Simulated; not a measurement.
# Ca2Ni2Ge2H2, r2SCAN: a self-consistent calculation at fixed positions

Program: an electronic-structure code (development build), plane waves with its own PAW datasets. The cell is strained, with displaced atoms. It was generated, and needn't be a real material.

## Input

Lengths are in Å, energies in eV and positions fractional. Keys for the starting density, mixing and convergence are left out.

```yaml
crystal:
  lattice:
    - [4.047171, 0.033286, -0.00488]
    - [0.033286, 3.923446, 0.059316]
    - [-0.009465, 0.115038, 7.701519]
  atoms:
    - { symbol: Ca, position: [0.243971, 0.269219, 0.165588] }
    - { symbol: Ca, position: [0.72233, 0.779127, 0.833742] }
    - { symbol: Ni, position: [0.735201, 0.264093, 0.46973] }
    - { symbol: Ni, position: [0.251909, 0.749119, 0.497639] }
    - { symbol: Ge, position: [0.259272, 0.25638, 0.664968] }
    - { symbol: Ge, position: [0.756833, 0.743368, 0.34168] }
    - { symbol: H, position: [0.738371, 0.266004, 0.985178] }
    - { symbol: H, position: [0.246287, 0.751285, 0.987549] }
kpoints:
  mp_grid: { grid: [5, 5, 3], shift: [0.5, 0.0, 0.5] }
magnetization:
  spin_polarized: false
scf:
  occupations: { method: fermi_dirac }
  lower_state_search: "off"
hamiltonian:
  pseudopotentials: { kind: paw }
  xc: r2scan
basis:
  ecutwfc: 500
```

## Result

- Free energy: -23975.5969 eV per cell, -2996.9496 eV per atom (its zero depends on the PAW datasets)
- Energy extrapolated to zero smearing: -23975.5508 eV per cell
- Valence electrons: 86
- k-points at the start of the run: 38
- Spin: not polarised

Electrons near each atom are the smooth valence density's integral over a sphere (radii in Å: Ca 1.40, Ni 1.38, Ge 1.40, H 0.66). The spheres may overlap, only waves up to 11 Å⁻¹ are summed, and the values aren't ionic charges.

| Atom | Electrons |
|---|---|
| Ca 1 | 8.45 |
| Ca 2 | 8.47 |
| Ni 3 | 17.98 |
| Ni 4 | 17.84 |
| Ge 5 | 13.13 |
| Ge 6 | 13.46 |
| H 7 | 0.66 |
| H 8 | 0.66 |

Long-wave Fourier components of the smooth valence density, as its integral over the cell times exp(-iG·r), in electrons:

| h k l | d, Å | Re | Im |
|---|---|---|---|
| 0 0 1 | 7.699 | -36.9 | -3.02 |
| 1 0 0 | 4.047 | -2.77 | -0.15 |
| 0 1 0 | 3.922 | -2.01 | 0.00 |
| 0 0 2 | 3.849 | 14.4 | 6.78 |
| 1 0 -1 | 3.586 | -8.52 | 1.71 |
| 1 0 1 | 3.578 | 10.7 | -1.97 |
| 0 1 1 | 3.538 | 6.49 | 1.18 |
| 0 1 -1 | 3.453 | -2.63 | -2.63 |
| 1 1 0 | 2.840 | -1.28 | 1.39 |
| 1 0 -2 | 2.793 | 29.3 | 0.28 |
| 1 -1 0 | 2.793 | 1.04 | -0.61 |
| 0 1 2 | 2.789 | -22.2 | 2.57 |
| 1 0 2 | 2.785 | -31.0 | -0.91 |
| 0 1 -2 | 2.707 | 19.5 | 0.78 |

This state isn't known to be the ground state.
